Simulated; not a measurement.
# O8Li2Fe2P2, PBE: a self-consistent calculation at fixed positions

Program: an electronic-structure code (development build), plane waves with its own PAW datasets. The cell is strained, with displaced atoms. It was generated, and needn't be a real material.

## Input

Lengths are in Å, energies in eV and positions fractional. Keys for the starting density, mixing and convergence are left out.

```yaml
crystal:
  lattice:
    - [2.753758, 4.243671, 0.021876]
    - [2.791891, -4.269179, 0.021885]
    - [-0.048795, 6.0e-06, -6.144047]
  atoms:
    - { symbol: O, position: [0.692154, 0.762026, 0.746695] }
    - { symbol: O, position: [0.307678, 0.241585, 0.249965] }
    - { symbol: O, position: [0.763068, 0.698378, 0.255895] }
    - { symbol: O, position: [0.239153, 0.30153, 0.752769] }
    - { symbol: Li, position: [0.673813, 0.317743, 0.748703] }
    - { symbol: Li, position: [0.324367, 0.672373, 0.254576] }
    - { symbol: Fe, position: [0.004527, 0.999667, 0.002174] }
    - { symbol: Fe, position: [0.995137, 0.002118, 0.500334] }
    - { symbol: P, position: [0.351852, 0.642453, 0.750662] }
    - { symbol: P, position: [0.637519, 0.342606, 0.252446] }
    - { symbol: O, position: [0.249133, 0.746504, 0.956362] }
    - { symbol: O, position: [0.759162, 0.242488, 0.453095] }
    - { symbol: O, position: [0.758465, 0.247851, 0.038138] }
    - { symbol: O, position: [0.248524, 0.754188, 0.549253] }
kpoints:
  mp_grid: { grid: [4, 4, 3], shift: [0.0, 0.5, 0.0] }
magnetization:
  spin_polarized: false
scf:
  occupations: { method: fermi_dirac }
  lower_state_search: "off"
hamiltonian:
  pseudopotentials: { kind: paw }
  xc: pbe
basis:
  ecutwfc: 420
```

## Result

- Free energy: -15424.8212 eV per cell, -1101.7729 eV per atom (its zero depends on the PAW datasets)
- Energy extrapolated to zero smearing: -15424.7207 eV per cell
- Valence electrons: 96
- k-points at the start of the run: 24
- Spin: not polarised

Electrons near each atom are the smooth valence density's integral over a sphere (radii in Å: O 0.95, Li 1.40, Fe 1.40, P 1.39). The spheres may overlap, only waves up to 11 Å⁻¹ are summed, and the values aren't ionic charges.

| Atom | Electrons |
|---|---|
| O 1 | 5.84 |
| O 2 | 5.89 |
| O 3 | 5.77 |
| O 4 | 5.83 |
| Li 5 | 3.33 |
| Li 6 | 3.30 |
| Fe 7 | 15.38 |
| Fe 8 | 15.46 |
| P 9 | 9.29 |
| P 10 | 8.82 |
| O 11 | 5.89 |
| O 12 | 5.88 |
| O 13 | 5.82 |
| O 14 | 5.89 |

Long-wave Fourier components of the smooth valence density, as its integral over the cell times exp(-iG·r), in electrons:

| h k l | d, Å | Re | Im |
|---|---|---|---|
| 0 0 1 | 6.144 | -0.20 | 0.13 |
| 0 1 0 | 4.666 | 19.3 | -0.32 |
| 1 0 0 | 4.627 | 19.0 | -0.11 |
| 1 -1 0 | 4.256 | 20.4 | 1.12 |
| 0 1 -1 | 3.740 | 5.65 | -0.05 |
| 1 0 -1 | 3.720 | -5.95 | -0.81 |
| 0 1 1 | 3.692 | -6.23 | -0.36 |
| 1 0 1 | 3.673 | 5.96 | -1.34 |
| 1 -1 -1 | 3.499 | 7.90 | -0.34 |
| 1 -1 1 | 3.498 | -8.45 | -1.22 |
| 0 0 2 | 3.072 | 13.6 | 0.24 |
| 1 1 0 | 2.772 | 28.4 | 0.22 |
| 0 1 -2 | 2.581 | 25.2 | 0.39 |
| 1 0 -2 | 2.575 | 26.8 | 0.56 |

This state isn't known to be the ground state.
